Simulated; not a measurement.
# Rb2SnBr6, a composed functional: a self-consistent calculation at fixed positions

Program: an electronic-structure code (development build), plane waves with its own PAW datasets. The cell is a known structure type with other elements put in, at an estimated volume. It was generated, and needn't be a real material.

## Input

Lengths are in Å, energies in eV and positions fractional. Keys for the starting density, mixing and convergence are left out.

```yaml
crystal:
  lattice:
    - [0.0, 5.231428, 5.231428]
    - [5.231428, 0.0, 5.231428]
    - [5.231428, 5.231428, 0.0]
  atoms:
    - { symbol: Rb, position: [0.25, 0.25, 0.25] }
    - { symbol: Rb, position: [0.75, 0.75, 0.75] }
    - { symbol: Sn, position: [0.0, 0.0, 0.0] }
    - { symbol: Br, position: [0.76, 0.24, 0.24] }
    - { symbol: Br, position: [0.24, 0.76, 0.24] }
    - { symbol: Br, position: [0.24, 0.76, 0.76] }
    - { symbol: Br, position: [0.76, 0.24, 0.76] }
    - { symbol: Br, position: [0.24, 0.24, 0.76] }
    - { symbol: Br, position: [0.76, 0.76, 0.24] }
kpoints:
  mp_grid: { grid: [2, 2, 2], shift: [0, 0, 0] }
magnetization:
  spin_polarized: false
scf:
  occupations: { method: gaussian, width: 0.0454 }
hamiltonian:
  pseudopotentials: { kind: paw }
  xc: { exchange: pbe, correlation: pbe, exx: { coeff: 0.169 } }
basis:
  ecutwfc: 420
```

## Result

The hybrid ran on the mesh above. Its free energy and density were then corrected to a 3×3×3 mesh, by adding the change that a PBE run showed between the two meshes.

- Free energy: -29281.3085 eV per cell, -3253.4787 eV per atom (its zero depends on the PAW datasets)
- Valence electrons: 74
- k-points at the start of the run: 3
- Spin: not polarised

Electrons near each atom are the smooth valence density's integral over a sphere (radii in Å: Rb 1.40, Sn 1.40, Br 1.40). The spheres may overlap, only waves up to 11 Å⁻¹ are summed, and the values aren't ionic charges.

| Atom | Electrons |
|---|---|
| Rb 1 | 7.44 |
| Rb 2 | 7.44 |
| Sn 3 | 12.41 |
| Br 4 | 6.16 |
| Br 5 | 6.16 |
| Br 6 | 6.16 |
| Br 7 | 6.16 |
| Br 8 | 6.16 |
| Br 9 | 6.16 |

Long-wave Fourier components of the smooth valence density, as its integral over the cell times exp(-iG·r), in electrons:

| h k l | d, Å | Re | Im |
|---|---|---|---|
| 0 0 1 | 6.041 | 13.9 | 0.00 |
| 0 1 0 | 6.041 | 13.9 | 0.00 |
| 1 0 0 | 6.041 | 13.9 | 0.00 |
| 1 1 1 | 6.041 | 13.9 | 0.00 |
| 0 1 1 | 5.231 | 8.53 | 0.00 |
| 1 0 1 | 5.231 | 8.53 | 0.00 |
| 1 1 0 | 5.231 | 8.53 | 0.00 |
| 1 2 1 | 3.699 | 11.9 | 0.00 |
| 2 1 1 | 3.699 | 11.9 | 0.00 |
| 0 1 -1 | 3.699 | 11.9 | 0.00 |
| 1 0 -1 | 3.699 | 11.9 | 0.00 |
| 1 1 2 | 3.699 | 11.9 | 0.00 |
| 1 -1 0 | 3.699 | 11.9 | 0.00 |
| 0 1 2 | 3.155 | 7.99 | 0.00 |

This state isn't known to be the ground state.
